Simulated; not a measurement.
# F6Cs2CuK, PBE +U: a self-consistent calculation at fixed positions

Program: an electronic-structure code (development build), plane waves with its own PAW datasets. The cell is a known structure type with other elements put in, at an estimated volume. It was generated, and needn't be a real material.

## Input

Lengths are in Å, energies in eV and positions fractional. Keys for the starting density, mixing and convergence are left out.

```yaml
crystal:
  lattice:
    - [0.0, 6.045727, 0.0]
    - [6.045727, 0.0, 0.0]
    - [3.022863, 3.022863, -4.431658]
  atoms:
    - { symbol: F, position: [0.218, 0.218, 0.564] }
    - { symbol: F, position: [0.782, 0.782, 0.436] }
    - { symbol: F, position: [0.21, 0.21, 0.0] }
    - { symbol: F, position: [0.21, 0.79, 0.0] }
    - { symbol: F, position: [0.79, 0.79, 0.0] }
    - { symbol: F, position: [0.79, 0.21, 0.0] }
    - { symbol: Cs, position: [0.25, 0.75, 0.5] }
    - { symbol: Cs, position: [0.75, 0.25, 0.5] }
    - { symbol: Cu, position: [0.0, 0.0, 0.0], spin: 1.0 }
    - { symbol: K, position: [0.5, 0.5, 0.0] }
kpoints:
  mp_grid: { grid: [4, 4, 4], shift: [0.0, 0.0, 0.0] }
magnetization:
  spin_polarized: true
scf:
  occupations: { method: gaussian, width: 0.1208 }
hamiltonian:
  pseudopotentials: { kind: paw }
  xc: pbe
  hubbard:
    sites: [{ species: Cu, l: d, u_eff: 3.91 }]
    projectors: all-electron-ortho-atomic
total_charge: -1
basis:
  ecutwfc: 420
```

## Result

- Free energy: -24352.4285 eV per cell, -2435.2429 eV per atom (its zero depends on the PAW datasets)
- Energy extrapolated to zero smearing: -24352.4285 eV per cell
- Valence electrons: 89
- k-points at the start of the run: 36 (the crystal's symmetry wasn't imposed)
- Spin: collinear
- Total spin moment of the cell: about 1.0 μB

Electrons near each atom are the smooth valence density's integral over a sphere (radii in Å: F 0.96, Cs 1.40, Cu 1.40, K 1.40). The spheres may overlap, only waves up to 11 Å⁻¹ are summed, and the values aren't ionic charges. The spin moments are the program's own, from other spheres that don't overlap.

| Atom | Electrons | Spin moment, μB |
|---|---|---|
| F 1 | 6.76 | 0.00 |
| F 2 | 6.76 | 0.00 |
| F 3 | 6.78 | 0.05 |
| F 4 | 6.78 | 0.05 |
| F 5 | 6.78 | 0.05 |
| F 6 | 6.78 | 0.05 |
| Cs 7 | 6.78 | 0.00 |
| Cs 8 | 6.78 | 0.00 |
| Cu 9 | 20.66 | 0.76 |
| K 10 | 8.01 | 0.01 |

Eigenvalues of the Hubbard occupation matrices (spin up; spin down):

- Cu 9 3d: 0.99 0.99 0.99 1.00 1.00; 0.25 0.99 0.99 1.00 1.00

Long-wave Fourier components of the smooth valence density, as its integral over the cell times exp(-iG·r), in electrons:

| h k l | d, Å | Re | Im |
|---|---|---|---|
| 0 1 0 | 4.995 | 19.0 | 0.00 |
| 1 0 0 | 4.995 | 19.0 | 0.00 |
| 0 1 1 | 4.995 | 19.0 | 0.00 |
| 1 0 1 | 4.995 | 19.0 | 0.00 |
| 0 0 1 | 4.432 | 26.3 | 0.00 |
| 1 -1 0 | 4.275 | 27.0 | 0.00 |
| 1 1 1 | 4.275 | 27.0 | 0.00 |
| 1 1 0 | 3.077 | 17.0 | 0.00 |
| 1 -1 1 | 3.077 | 17.0 | 0.00 |
| 1 -1 -1 | 3.077 | 17.0 | 0.00 |
| 1 1 2 | 3.077 | 17.0 | 0.00 |
| 0 2 1 | 3.023 | 17.3 | 0.00 |
| 2 0 1 | 3.023 | 17.3 | 0.00 |
| 0 1 -1 | 2.654 | 8.35 | 0.00 |

This state isn't known to be the ground state.
